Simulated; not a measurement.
# As2CaZn2, PBE0: a self-consistent calculation at fixed positions

Program: an electronic-structure code (development build), plane waves with its own PAW datasets. The cell is a known structure type with other elements put in, at an estimated volume, with no exact symmetry. It was generated, and needn't be a real material.

## Input

Lengths are in Å, energies in eV and positions fractional. Keys for the starting density, mixing and convergence are left out.

```yaml
crystal:
  lattice:
    - [4.13358479, -0.01636631, 0.027532]
    - [-2.08096591, 3.55675432, -0.01102787]
    - [0.0463712, 0.00532455, 6.93879293]
  atoms:
    - { symbol: As, position: [0.307723, 0.659676, 0.246684] }
    - { symbol: As, position: [0.629932, 0.304477, 0.720593] }
    - { symbol: Ca, position: [0.013769, 0.972559, 0.995549] }
    - { symbol: Zn, position: [0.343754, 0.676491, 0.623714] }
    - { symbol: Zn, position: [0.612666, 0.283189, 0.343477] }
kpoints:
  mp_grid: { grid: [3, 3, 2], shift: [0, 0, 0] }
magnetization:
  spin_polarized: false
scf:
  occupations: { method: cold, width: 0.0449 }
hamiltonian:
  pseudopotentials: { kind: paw }
  xc: pbe0
basis:
  ecutwfc: 420
```

## Result

The hybrid ran on the mesh above. Its free energy and density were then corrected to a 5×5×3 mesh, by adding the change that a PBE run showed between the two meshes.

- Free energy: -18173.9176 eV per cell, -3634.7835 eV per atom (its zero depends on the PAW datasets)
- Valence electrons: 64
- k-points at the start of the run: 10
- Spin: not polarised

Electrons near each atom are the smooth valence density's integral over a sphere (radii in Å: As 1.40, Ca 1.40, Zn 1.40). The spheres may overlap, only waves up to 11 Å⁻¹ are summed, and the values aren't ionic charges.

| Atom | Electrons |
|---|---|
| As 1 | 14.38 |
| As 2 | 14.34 |
| Ca 3 | 8.44 |
| Zn 4 | 11.38 |
| Zn 5 | 11.39 |

Long-wave Fourier components of the smooth valence density, as its integral over the cell times exp(-iG·r), in electrons:

| h k l | d, Å | Re | Im |
|---|---|---|---|
| 0 0 1 | 6.938 | -7.61 | -1.42 |
| 1 -1 0 | 3.584 | -14.7 | -2.74 |
| 1 0 0 | 3.559 | -17.4 | -4.56 |
| 0 1 0 | 3.549 | -9.53 | -0.77 |
| 0 0 2 | 3.469 | -18.5 | -4.84 |
| 1 -1 1 | 3.198 | 17.8 | 1.41 |
| 1 0 1 | 3.183 | 6.59 | -1.20 |
| 1 -1 -1 | 3.170 | 5.74 | -2.92 |
| 0 1 1 | 3.161 | 16.0 | 3.28 |
| 0 1 -1 | 3.157 | 3.96 | 1.05 |
| 1 0 -1 | 3.151 | 21.5 | 0.95 |
| 1 -1 2 | 2.506 | 25.2 | 4.09 |
| 1 0 2 | 2.500 | 6.77 | 1.31 |
| 0 1 2 | 2.483 | 23.5 | 7.50 |

This state isn't known to be the ground state.
